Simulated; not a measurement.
# Ga4Os6, r2SCAN: a self-consistent calculation at fixed positions

Program: an electronic-structure code (development build), plane waves with its own PAW datasets. The cell is a known structure type with other elements put in, at an estimated volume. It was generated, and needn't be a real material.

## Input

Lengths are in Å, energies in eV and positions fractional. Keys for the starting density, mixing and convergence are left out.

```yaml
crystal:
  lattice:
    - [2.700234, 4.67694, 0.0]
    - [-2.700234, 4.67694, 0.0]
    - [-2.700234, 1.558976, 4.853289]
  atoms:
    - { symbol: Ga, position: [0.3554, 0.2892, 0.0662] }
    - { symbol: Ga, position: [0.1446, 0.7108, 0.4338] }
    - { symbol: Ga, position: [0.6446, 0.7108, 0.9338] }
    - { symbol: Ga, position: [0.8554, 0.2892, 0.5662] }
    - { symbol: Os, position: [0.5549, 0.1951, 0.75] }
    - { symbol: Os, position: [0.25, 0.8049, 0.75] }
    - { symbol: Os, position: [0.9451, 0.5, 0.75] }
    - { symbol: Os, position: [0.4451, 0.8049, 0.25] }
    - { symbol: Os, position: [0.75, 0.1951, 0.25] }
    - { symbol: Os, position: [0.0549, 0.5, 0.25] }
kpoints:
  mp_grid: { grid: [4, 5, 4], shift: [0.0, 0.5, 0.0] }
magnetization:
  spin_polarized: false
scf:
  occupations: { method: fermi_dirac }
  lower_state_search: "off"
hamiltonian:
  pseudopotentials: { kind: paw }
  xc: r2scan
basis:
  ecutwfc: 500
```

## Result

- Free energy: -83516.0279 eV per cell, -8351.6028 eV per atom (its zero depends on the PAW datasets)
- Energy extrapolated to zero smearing: -83515.8563 eV per cell
- Valence electrons: 148
- k-points at the start of the run: 42
- Spin: not polarised

Electrons near each atom are the smooth valence density's integral over a sphere (radii in Å: Ga 1.40, Os 1.40). The spheres may overlap, only waves up to 11 Å⁻¹ are summed, and the values aren't ionic charges.

| Atom | Electrons |
|---|---|
| Ga 1 | 15.16 |
| Ga 2 | 15.16 |
| Ga 3 | 15.16 |
| Ga 4 | 15.16 |
| Os 5 | 15.78 |
| Os 6 | 15.78 |
| Os 7 | 15.78 |
| Os 8 | 15.78 |
| Os 9 | 15.78 |
| Os 10 | 15.78 |

Long-wave Fourier components of the smooth valence density, as its integral over the cell times exp(-iG·r), in electrons:

| h k l | d, Å | Re | Im |
|---|---|---|---|
| 1 1 1 | 3.935 | -17.5 | 0.00 |
| 0 1 0 | 3.935 | -17.5 | 0.00 |
| 1 0 -1 | 3.935 | -17.5 | 0.00 |
| 0 1 2 | 2.873 | -25.7 | 0.00 |
| 1 0 1 | 2.873 | -25.7 | 0.00 |
| 1 1 -1 | 2.873 | -25.7 | 0.00 |
| 2 1 0 | 2.700 | 10.8 | 0.00 |
| 1 2 1 | 2.700 | 10.8 | 0.00 |
| 1 -1 -1 | 2.700 | 10.8 | 0.00 |
| 0 0 2 | 2.427 | -21.0 | 0.00 |
| 2 1 1 | 2.360 | 34.2 | 0.00 |
| 2 1 -1 | 2.360 | -34.2 | 0.00 |
| 1 2 0 | 2.360 | 34.2 | 0.00 |
| 1 2 2 | 2.360 | -34.2 | 0.00 |

This state isn't known to be the ground state.
